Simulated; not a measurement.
# Te4Na8, r2SCAN: a self-consistent calculation at fixed positions

Program: an electronic-structure code (development build), plane waves with its own PAW datasets. The cell is a known structure type with other elements put in, at an estimated volume, with no exact symmetry. It was generated, and needn't be a real material.

## Input

Lengths are in Å, energies in eV and positions fractional. Keys for the starting density, mixing and convergence are left out.

```yaml
crystal:
  lattice:
    - [6.98200804, 0.04065597, 0.0090725]
    - [0.02497458, 4.24745294, 0.01227209]
    - [0.01085504, 0.02390306, 8.29250584]
  atoms:
    - { symbol: Te, position: [0.235969, 0.235592, 0.897037] }
    - { symbol: Te, position: [0.251857, 0.7875, 0.389751] }
    - { symbol: Te, position: [0.760011, 0.257445, 0.601691] }
    - { symbol: Te, position: [0.745291, 0.713305, 0.111814] }
    - { symbol: Na, position: [0.145185, 0.250964, 0.576758] }
    - { symbol: Na, position: [0.369584, 0.762863, 0.079262] }
    - { symbol: Na, position: [0.640106, 0.246563, 0.922438] }
    - { symbol: Na, position: [0.843431, 0.733628, 0.433024] }
    - { symbol: Na, position: [0.016963, 0.253796, 0.186924] }
    - { symbol: Na, position: [0.478635, 0.742756, 0.678299] }
    - { symbol: Na, position: [0.516969, 0.210491, 0.317692] }
    - { symbol: Na, position: [0.981724, 0.734618, 0.814363] }
kpoints:
  mp_grid: { grid: [3, 4, 2], shift: [0.0, 0.5, 0.5] }
magnetization:
  spin_polarized: false
scf:
  occupations: { method: fermi_dirac }
  lower_state_search: "off"
hamiltonian:
  pseudopotentials: { kind: paw }
  xc: r2scan
basis:
  ecutwfc: 500
```

## Result

- Free energy: -39896.6355 eV per cell, -3324.7196 eV per atom (its zero depends on the PAW datasets)
- Energy extrapolated to zero smearing: -39896.6355 eV per cell
- Valence electrons: 136
- k-points at the start of the run: 12
- Spin: not polarised

Electrons near each atom are the smooth valence density's integral over a sphere (radii in Å: Te 1.40, Na 1.40). The spheres may overlap, only waves up to 11 Å⁻¹ are summed, and the values aren't ionic charges.

| Atom | Electrons |
|---|---|
| Te 1 | 14.42 |
| Te 2 | 14.44 |
| Te 3 | 14.45 |
| Te 4 | 14.44 |
| Na 5 | 8.65 |
| Na 6 | 8.66 |
| Na 7 | 8.59 |
| Na 8 | 8.69 |
| Na 9 | 8.42 |
| Na 10 | 8.38 |
| Na 11 | 8.45 |
| Na 12 | 8.42 |

Long-wave Fourier components of the smooth valence density, as its integral over the cell times exp(-iG·r), in electrons:

| h k l | d, Å | Re | Im |
|---|---|---|---|
| 0 0 1 | 8.292 | -1.05 | -1.02 |
| 1 0 0 | 6.982 | 0.34 | 0.53 |
| 1 0 1 | 5.348 | -4.34 | 1.47 |
| 1 0 -1 | 5.334 | -4.86 | -3.19 |
| 0 1 0 | 4.247 | 1.14 | -0.47 |
| 0 0 2 | 4.146 | 8.55 | -0.81 |
| 0 1 1 | 3.789 | 12.4 | -2.43 |
| 0 1 -1 | 3.771 | -17.1 | 1.64 |
| 1 1 0 | 3.647 | -3.79 | -10.5 |
| 1 -1 0 | 3.610 | -2.41 | -4.26 |
| 1 0 2 | 3.569 | 21.6 | 1.45 |
| 1 0 -2 | 3.561 | -22.6 | 0.58 |
| 2 0 0 | 3.491 | -21.6 | -0.64 |
| 1 1 1 | 3.346 | -16.8 | 1.52 |

This state isn't known to be the ground state.
